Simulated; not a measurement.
# Si2B2Cl, PBE: a self-consistent calculation at fixed positions

Program: an electronic-structure code (development build), plane waves with its own PAW datasets. The cell is a crystal's, with a point defect. It was generated, and needn't be a real material.

## Input

Lengths are in Å, energies in eV and positions fractional. Keys for the starting density, mixing and convergence are left out.

```yaml
crystal:
  lattice:
    - [-2.708968, -0.100093, 2.861416]
    - [2.662147, 0.164101, 2.814595]
    - [0.264194, 5.416257, 0.064008]
  atoms:
    - { symbol: Si, position: [0.97007, 0.991061, 0.020415] }
    - { symbol: Si, position: [0.495492, 0.501591, 0.492169] }
    - { symbol: B, position: [0.989262, 0.980476, 0.482873] }
    - { symbol: B, position: [0.508767, 0.498149, 0.9998] }
    - { symbol: Cl, position: [0.122015, 0.395764, 0.747771] }
kpoints:
  mp_grid: { grid: [5, 5, 4], shift: [0.0, 0.0, 0.0] }
magnetization:
  spin_polarized: false
scf:
  occupations: { method: tetrahedron }
hamiltonian:
  pseudopotentials: { kind: paw }
  xc: pbe
basis:
  ecutwfc: 420
```

## Result

- Free energy: -2653.2328 eV per cell, -530.6466 eV per atom (its zero depends on the PAW datasets)
- Valence electrons: 21
- k-points at the start of the run: 51
- Spin: not polarised

Electrons near each atom are the smooth valence density's integral over a sphere (radii in Å: Si 1.40, B 1.15, Cl 1.28). The spheres may overlap, only waves up to 11 Å⁻¹ are summed, and the values aren't ionic charges.

| Atom | Electrons |
|---|---|
| Si 1 | 3.04 |
| Si 2 | 3.14 |
| B 3 | 2.22 |
| B 4 | 2.30 |
| Cl 5 | 6.57 |

Long-wave Fourier components of the smooth valence density, as its integral over the cell times exp(-iG·r), in electrons:

| h k l | d, Å | Re | Im |
|---|---|---|---|
| 0 0 1 | 5.396 | -0.07 | 4.74 |
| 1 0 0 | 3.930 | 3.18 | -2.56 |
| 0 1 0 | 3.857 | -3.51 | -2.34 |
| 0 1 1 | 3.276 | 1.91 | -3.37 |
| 1 0 -1 | 3.263 | -3.04 | -2.14 |
| 1 0 1 | 3.096 | 1.87 | 2.58 |
| 0 1 -1 | 3.016 | -2.57 | 2.80 |
| 1 1 0 | 2.837 | 0.77 | 0.71 |
| 0 0 2 | 2.698 | 0.42 | 0.02 |
| 1 -1 0 | 2.676 | 2.74 | 2.76 |
| 1 1 1 | 2.537 | -0.21 | -2.94 |
| 1 -1 -1 | 2.496 | 2.49 | 0.47 |
| 1 1 -1 | 2.486 | 0.28 | 2.55 |
| 1 -1 1 | 2.309 | -2.09 | -0.41 |

This state isn't known to be the ground state.
